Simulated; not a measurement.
# Ti5Se8Tl, PBE: a self-consistent calculation at fixed positions

Program: an electronic-structure code (development build), plane waves with its own PAW datasets. The cell is disordered. It was generated, and needn't be a real material.

## Input

Lengths are in Å, energies in eV and positions fractional. Keys for the starting density, mixing and convergence are left out.

```yaml
crystal:
  lattice:
    - [7.118684, 0.302164, -1.972415]
    - [-0.947275, 7.855817, -1.54573]
    - [-0.431803, 1.420943, 5.662494]
  atoms:
    - { symbol: Ti, position: [0.016182, 0.860735, 0.403869] }
    - { symbol: Ti, position: [0.761459, 0.559686, 0.474128] }
    - { symbol: Ti, position: [0.467732, 0.830439, 0.131637] }
    - { symbol: Ti, position: [0.40914, 0.679199, 0.62034] }
    - { symbol: Se, position: [0.886479, 0.215583, 0.496084] }
    - { symbol: Se, position: [0.725937, 0.393112, 0.913253] }
    - { symbol: Se, position: [0.597184, 0.034451, 0.553951] }
    - { symbol: Se, position: [0.738087, 0.082121, 0.068548] }
    - { symbol: Ti, position: [0.287604, 0.126568, 0.728798] }
    - { symbol: Se, position: [0.079417, 0.403574, 0.858546] }
    - { symbol: Se, position: [0.138122, 0.160366, 0.200043] }
    - { symbol: Se, position: [0.963111, 0.96901, 0.840024] }
    - { symbol: Se, position: [0.784697, 0.711759, 0.970799] }
    - { symbol: Tl, position: [0.487491, 0.299803, 0.194801] }
kpoints:
  mp_grid: { grid: [3, 3, 3], shift: [0.5, 0.0, 0.0] }
magnetization:
  spin_polarized: false
scf:
  occupations: { method: fermi_dirac }
  lower_state_search: "off"
hamiltonian:
  pseudopotentials: { kind: paw }
  xc: pbe
basis:
  ecutwfc: 420
```

## Result

- Free energy: -67688.9657 eV per cell, -4834.9261 eV per atom (its zero depends on the PAW datasets)
- Energy extrapolated to zero smearing: -67688.6457 eV per cell
- Valence electrons: 201
- k-points at the start of the run: 14
- Spin: not polarised

Electrons near each atom are the smooth valence density's integral over a sphere (radii in Å: Ti 1.40, Se 1.40, Tl 1.40). The spheres may overlap, only waves up to 11 Å⁻¹ are summed, and the values aren't ionic charges.

| Atom | Electrons |
|---|---|
| Ti 1 | 10.52 |
| Ti 2 | 10.48 |
| Ti 3 | 10.43 |
| Ti 4 | 10.42 |
| Se 5 | 15.01 |
| Se 6 | 14.98 |
| Se 7 | 14.96 |
| Se 8 | 15.07 |
| Ti 9 | 10.50 |
| Se 10 | 14.91 |
| Se 11 | 14.98 |
| Se 12 | 15.05 |
| Se 13 | 14.95 |
| Tl 14 | 11.37 |

Long-wave Fourier components of the smooth valence density, as the integral over the cell of the density times exp(-iG·r), in electrons:

| h k l | d, Å | Re | Im |
|---|---|---|---|
| 0 1 0 | 8.048 | 27.5 | -25.3 |
| 1 0 0 | 7.006 | 13.8 | 37.1 |
| 0 0 1 | 5.539 | 15.5 | 9.88 |
| 1 -1 0 | 5.293 | 9.68 | 7.43 |
| 1 1 0 | 5.276 | 0.69 | -16.0 |
| 1 0 -1 | 5.231 | 7.59 | -1.43 |
| 0 1 1 | 4.686 | -11.1 | -13.4 |
| 1 -1 -1 | 4.500 | 19.9 | 3.93 |
| 0 1 -1 | 4.449 | -2.35 | 5.76 |
| 1 1 -1 | 4.280 | -15.0 | 8.81 |
| 0 2 0 | 4.024 | -3.84 | -9.84 |
| 1 0 1 | 3.797 | 3.59 | 18.7 |
| 2 0 -1 | 3.508 | -10.2 | -4.16 |
| 2 0 0 | 3.503 | -1.35 | -1.56 |

This state isn't known to be the ground state.
